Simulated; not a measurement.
# Fe2O2Cl2, r2SCAN: a self-consistent calculation at fixed positions

Program: an electronic-structure code (development build), plane waves with its own PAW datasets. The cell matches entry 9009191 of the Crystallography Open Database, at 1.018 times its volume per atom.

## Input

Lengths are in Å, energies in eV and positions fractional. Keys for the starting density, mixing and convergence are left out.

```yaml
crystal:
  lattice:
    - [3.77270139, 0.0, 0.0]
    - [0.0, 3.31997722, 0.0]
    - [0.0, 0.0, 7.69631083]
  atoms:
    - { symbol: Fe, position: [0.0, 0.5, 0.097] }
    - { symbol: Fe, position: [0.5, 0.0, 0.903] }
    - { symbol: O, position: [0.0, 0.0, 0.917] }
    - { symbol: O, position: [0.5, 0.5, 0.083] }
    - { symbol: Cl, position: [0.0, 0.0, 0.305] }
    - { symbol: Cl, position: [0.5, 0.5, 0.695] }
kpoints:
  mp_grid: { grid: [5, 5, 3], shift: [0.5, 0.0, 0.5] }
magnetization:
  spin_polarized: true
scf:
  occupations: { method: fermi_dirac }
hamiltonian:
  pseudopotentials: { kind: paw }
  xc: r2scan
basis:
  ecutwfc: 500
```

## Result

- Free energy: -12278.2068 eV per cell, -2046.3678 eV per atom (its zero depends on the PAW datasets)
- Energy extrapolated to zero smearing: -12278.1704 eV per cell
- Valence electrons: 58
- k-points at the start of the run: 38 (the crystal's symmetry wasn't imposed)
- Spin: collinear
- Total spin moment of the cell: about 9.7 μB

Electrons near each atom are the smooth valence density's integral over a sphere (radii in Å: Fe 1.40, O 0.95, Cl 1.28). The spheres may overlap, only waves up to 11 Å⁻¹ are summed, and the values aren't ionic charges. The spin moments are the program's own, from other spheres that don't overlap.

| Atom | Electrons | Spin moment, μB |
|---|---|---|
| Fe 1 | 15.91 | 3.68 |
| Fe 2 | 15.91 | 3.68 |
| O 3 | 5.77 | 0.42 |
| O 4 | 5.77 | 0.42 |
| Cl 5 | 6.29 | 0.24 |
| Cl 6 | 6.29 | 0.24 |

Long-wave Fourier components of the smooth valence density, as its integral over the cell times exp(-iG·r), in electrons:

| h k l | d, Å | Re | Im |
|---|---|---|---|
| 0 0 1 | 7.696 | 30.1 | 0.00 |
| 0 0 2 | 3.848 | 6.54 | 0.00 |
| 1 0 1 | 3.388 | 0.00 | -16.4 |
| 1 0 -1 | 3.388 | 0.00 | 16.4 |
| 0 1 1 | 3.048 | 0.00 | 10.6 |
| 0 1 -1 | 3.048 | 0.00 | -10.6 |
| 1 0 2 | 2.694 | 0.00 | -8.94 |
| 1 0 -2 | 2.694 | 0.00 | 8.94 |
| 0 0 3 | 2.565 | -0.59 | 0.00 |
| 0 1 2 | 2.514 | 0.00 | 28.9 |
| 0 1 -2 | 2.514 | 0.00 | -28.9 |
| 1 1 0 | 2.492 | -7.04 | 0.00 |
| 1 -1 0 | 2.492 | -7.04 | 0.00 |
| 1 1 1 | 2.371 | -10.8 | 0.00 |

This state isn't known to be the ground state.
